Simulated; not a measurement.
# GaSe, HSE06: a self-consistent calculation at fixed positions

Program: an electronic-structure code (development build), plane waves with its own PAW datasets. The cell is a known structure type with other elements put in, at an estimated volume. It was generated, and needn't be a real material.

## Input

Lengths are in Å, energies in eV and positions fractional. Keys for the starting density, mixing and convergence are left out.

```yaml
crystal:
  lattice:
    - [0.0, 2.813226, 2.813226]
    - [2.813226, 0.0, 2.813226]
    - [2.813226, 2.813226, 0.0]
  atoms:
    - { symbol: Ga, position: [0.0, 0.0, 0.0] }
    - { symbol: Se, position: [0.5, 0.5, 0.5] }
kpoints:
  mp_grid: { grid: [3, 3, 3], shift: [0, 0, 0] }
magnetization:
  spin_polarized: false
scf:
  occupations: { method: cold, width: 0.0242 }
hamiltonian:
  pseudopotentials: { kind: paw }
  xc: hse06
basis:
  ecutwfc: 420
```

## Result

The hybrid ran on the mesh above. Its free energy and density were then corrected to a 6×6×6 mesh, by adding the change that a PBE run showed between the two meshes.

- Free energy: -9254.6158 eV per cell, -4627.3079 eV per atom (its zero depends on the PAW datasets)
- Valence electrons: 29
- k-points at the start of the run: 4
- Spin: not polarised

Electrons near each atom are the smooth valence density's integral over a sphere (radii in Å: Ga 1.40, Se 1.40). The spheres may overlap, only waves up to 11 Å⁻¹ are summed, and the values aren't ionic charges.

| Atom | Electrons |
|---|---|
| Ga 1 | 11.61 |
| Se 2 | 14.93 |

Long-wave Fourier components of the smooth valence density, as its integral over the cell times exp(-iG·r), in electrons:

| h k l | d, Å | Re | Im |
|---|---|---|---|
| 0 0 1 | 3.248 | -2.04 | 0.00 |
| 0 1 0 | 3.248 | -2.04 | 0.00 |
| 1 0 0 | 3.248 | -2.04 | 0.00 |
| 1 1 1 | 3.248 | -2.04 | 0.00 |
| 0 1 1 | 2.813 | 19.1 | 0.00 |
| 1 0 1 | 2.813 | 19.1 | 0.00 |
| 1 1 0 | 2.813 | 19.1 | 0.00 |
| 1 2 1 | 1.989 | 14.6 | 0.00 |
| 2 1 1 | 1.989 | 14.6 | 0.00 |
| 0 1 -1 | 1.989 | 14.6 | 0.00 |
| 1 0 -1 | 1.989 | 14.6 | 0.00 |
| 1 1 2 | 1.989 | 14.6 | 0.00 |
| 1 -1 0 | 1.989 | 14.6 | 0.00 |
| 1 2 2 | 1.696 | -0.39 | 0.00 |

This state isn't known to be the ground state.
